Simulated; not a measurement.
# PtCdC6N6, r2SCAN: a self-consistent calculation at fixed positions

Program: an electronic-structure code (development build), plane waves with its own PAW datasets. The cell is strained, with displaced atoms. It was generated, and needn't be a real material.

## Input

Lengths are in Å, energies in eV and positions fractional. Keys for the starting density, mixing and convergence are left out.

```yaml
crystal:
  lattice:
    - [-0.14722821, 5.49980559, 5.37580768]
    - [5.44686777, -0.11956536, 5.34814483]
    - [5.36758713, 5.3928621, -0.04028472]
  atoms:
    - { symbol: Pt, position: [0.99704019, 0.00031786, 0.9980558] }
    - { symbol: Cd, position: [0.49918338, 0.50023781, 0.49830051] }
    - { symbol: C, position: [0.8161229, 0.17950141, 0.81634092] }
    - { symbol: C, position: [0.81251446, 0.18295421, 0.19374537] }
    - { symbol: C, position: [0.18607967, 0.81257561, 0.18309791] }
    - { symbol: C, position: [0.18709254, 0.81589316, 0.81422293] }
    - { symbol: C, position: [0.81864805, 0.81261124, 0.18542337] }
    - { symbol: C, position: [0.18730321, 0.18391295, 0.81644693] }
    - { symbol: "N", position: [0.71708603, 0.27989854, 0.7161664] }
    - { symbol: "N", position: [0.71994883, 0.28538758, 0.28525914] }
    - { symbol: "N", position: [0.28270293, 0.71590684, 0.28654673] }
    - { symbol: "N", position: [0.28339598, 0.71043429, 0.71920751] }
    - { symbol: "N", position: [0.71136079, 0.71910584, 0.28468609] }
    - { symbol: "N", position: [0.28447226, 0.28426242, 0.71582205] }
kpoints:
  mp_grid: { grid: [3, 3, 3], shift: [0.5, 0.0, 0.5] }
magnetization:
  spin_polarized: false
scf:
  occupations: { method: gaussian, width: 0.2333 }
  lower_state_search: "off"
hamiltonian:
  pseudopotentials: { kind: paw }
  xc: r2scan
basis:
  ecutwfc: 500
```

## Result

- Free energy: -24617.2552 eV per cell, -1758.3754 eV per atom (its zero depends on the PAW datasets)
- Energy extrapolated to zero smearing: -24617.2552 eV per cell
- Valence electrons: 92
- k-points at the start of the run: 14
- Spin: not polarised

Electrons near each atom are the smooth valence density's integral over a sphere (radii in Å: Pt 1.40, Cd 1.40, C 1.06, N 1.02). The spheres may overlap, only waves up to 11 Å⁻¹ are summed, and the values aren't ionic charges.

| Atom | Electrons |
|---|---|
| Pt 1 | 17.78 |
| Cd 2 | 18.58 |
| C 3 | 4.95 |
| C 4 | 5.03 |
| C 5 | 4.88 |
| C 6 | 4.91 |
| C 7 | 5.04 |
| C 8 | 5.09 |
| N 9 | 5.48 |
| N 10 | 5.58 |
| N 11 | 5.47 |
| N 12 | 5.47 |
| N 13 | 5.53 |
| N 14 | 5.59 |

Long-wave Fourier components of the smooth valence density, as its integral over the cell times exp(-iG·r), in electrons:

| h k l | d, Å | Re | Im |
|---|---|---|---|
| 1 0 0 | 6.406 | 0.17 | 0.14 |
| 0 1 0 | 6.362 | 0.26 | 0.05 |
| 1 1 1 | 6.182 | -0.37 | 0.17 |
| 1 0 1 | 5.503 | 51.0 | 0.39 |
| 0 1 1 | 5.477 | 50.8 | 0.55 |
| 1 1 0 | 5.382 | 50.6 | 0.62 |
| 1 -1 0 | 3.965 | 20.0 | 0.80 |
| 1 0 -1 | 3.863 | 19.6 | -0.16 |
| 0 1 -1 | 3.853 | 19.7 | -0.24 |
| 2 1 1 | 3.842 | 19.7 | 0.56 |
| 1 2 1 | 3.815 | 19.7 | 1.06 |
| 1 1 2 | 3.804 | 19.7 | 1.10 |
| 2 0 1 | 3.349 | -2.10 | 0.20 |
| 1 -1 -1 | 3.347 | -1.89 | -0.16 |

This state isn't known to be the ground state.
